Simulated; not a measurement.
# Ag6Se4Rb2, r2SCAN: a self-consistent calculation at fixed positions

Program: an electronic-structure code (development build), plane waves with its own PAW datasets. The cell is a slab in vacuum. It was generated, and needn't be a real material.

## Input

Lengths are in Å, energies in eV and positions fractional. Keys for the starting density, mixing and convergence are left out.

```yaml
crystal:
  lattice:
    - [8.553128, 0.0, 0.0]
    - [-1.174921, -4.206828, 0.0]
    - [0.0, 0.0, 23.62388]
  atoms:
    - { symbol: Ag, position: [0.309531, 0.104268, 0.49117234] }
    - { symbol: Ag, position: [0.987788, 0.960639, 0.41777829] }
    - { symbol: Se, position: [0.305096, 0.581612, 0.5482816] }
    - { symbol: Se, position: [0.002179, 0.497049, 0.35980542] }
    - { symbol: Ag, position: [0.270154, 0.603578, 0.40668304] }
    - { symbol: Ag, position: [0.028825, 0.465528, 0.50395668] }
    - { symbol: Ag, position: [0.542797, 0.740242, 0.47422313] }
    - { symbol: Ag, position: [0.740395, 0.324441, 0.43494609] }
    - { symbol: Se, position: [0.468842, 0.229166, 0.39030334] }
    - { symbol: Se, position: [0.836509, 0.85965, 0.52312134] }
    - { symbol: Rb, position: [0.608586, 0.206694, 0.61046823] }
    - { symbol: Rb, position: [0.109213, 0.954154, 0.64019458] }
kpoints:
  mp_grid: { grid: [3, 4, 1], shift: [0.5, 0.5, 0.0] }
magnetization:
  spin_polarized: false
scf:
  occupations: { method: cold, width: 0.0223 }
  lower_state_search: "off"
hamiltonian:
  pseudopotentials: { kind: paw }
  xc: r2scan
efield:
  axis: 3
  dipole_correction: true
basis:
  ecutwfc: 500
```

## Result

- Free energy: -74095.0576 eV per cell, -6174.5881 eV per atom (its zero depends on the PAW datasets)
- Energy extrapolated to zero smearing: -74095.0573 eV per cell
- Valence electrons: 196
- k-points at the start of the run: 6
- Spin: not polarised

Electrons near each atom are the smooth valence density's integral over a sphere (radii in Å: Ag 1.40, Se 1.40, Rb 1.40). The spheres may overlap, only waves up to 11 Å⁻¹ are summed, and the values aren't ionic charges.

| Atom | Electrons |
|---|---|
| Ag 1 | 18.15 |
| Ag 2 | 18.10 |
| Se 3 | 15.20 |
| Se 4 | 15.03 |
| Ag 5 | 18.11 |
| Ag 6 | 18.09 |
| Ag 7 | 18.09 |
| Ag 8 | 18.08 |
| Se 9 | 14.98 |
| Se 10 | 15.02 |
| Rb 11 | 7.45 |
| Rb 12 | 7.45 |

Long-wave Fourier components of the smooth valence density, as its integral over the cell times exp(-iG·r), in electrons:

| h k l | d, Å | Re | Im |
|---|---|---|---|
| 0 0 1 | 23.624 | -171 | -33.9 |
| 0 0 2 | 11.812 | 111 | 54.1 |
| 1 0 0 | 8.238 | 11.2 | -18.1 |
| 0 0 3 | 7.875 | -46.1 | -53.3 |
| 1 0 1 | 7.779 | -7.92 | 9.40 |
| 1 0 -1 | 7.779 | -5.76 | 20.2 |
| 1 0 2 | 6.757 | -1.37 | -0.87 |
| 1 0 -2 | 6.757 | -3.17 | -13.2 |
| 0 0 4 | 5.906 | 3.25 | 34.4 |
| 1 0 3 | 5.692 | 9.32 | -1.62 |
| 1 0 -3 | 5.692 | 5.98 | 0.82 |
| 1 0 4 | 4.800 | -11.4 | -3.14 |
| 1 0 -4 | 4.800 | 2.54 | 10.1 |
| 0 0 5 | 4.725 | 8.45 | -8.07 |

This state isn't known to be the ground state.
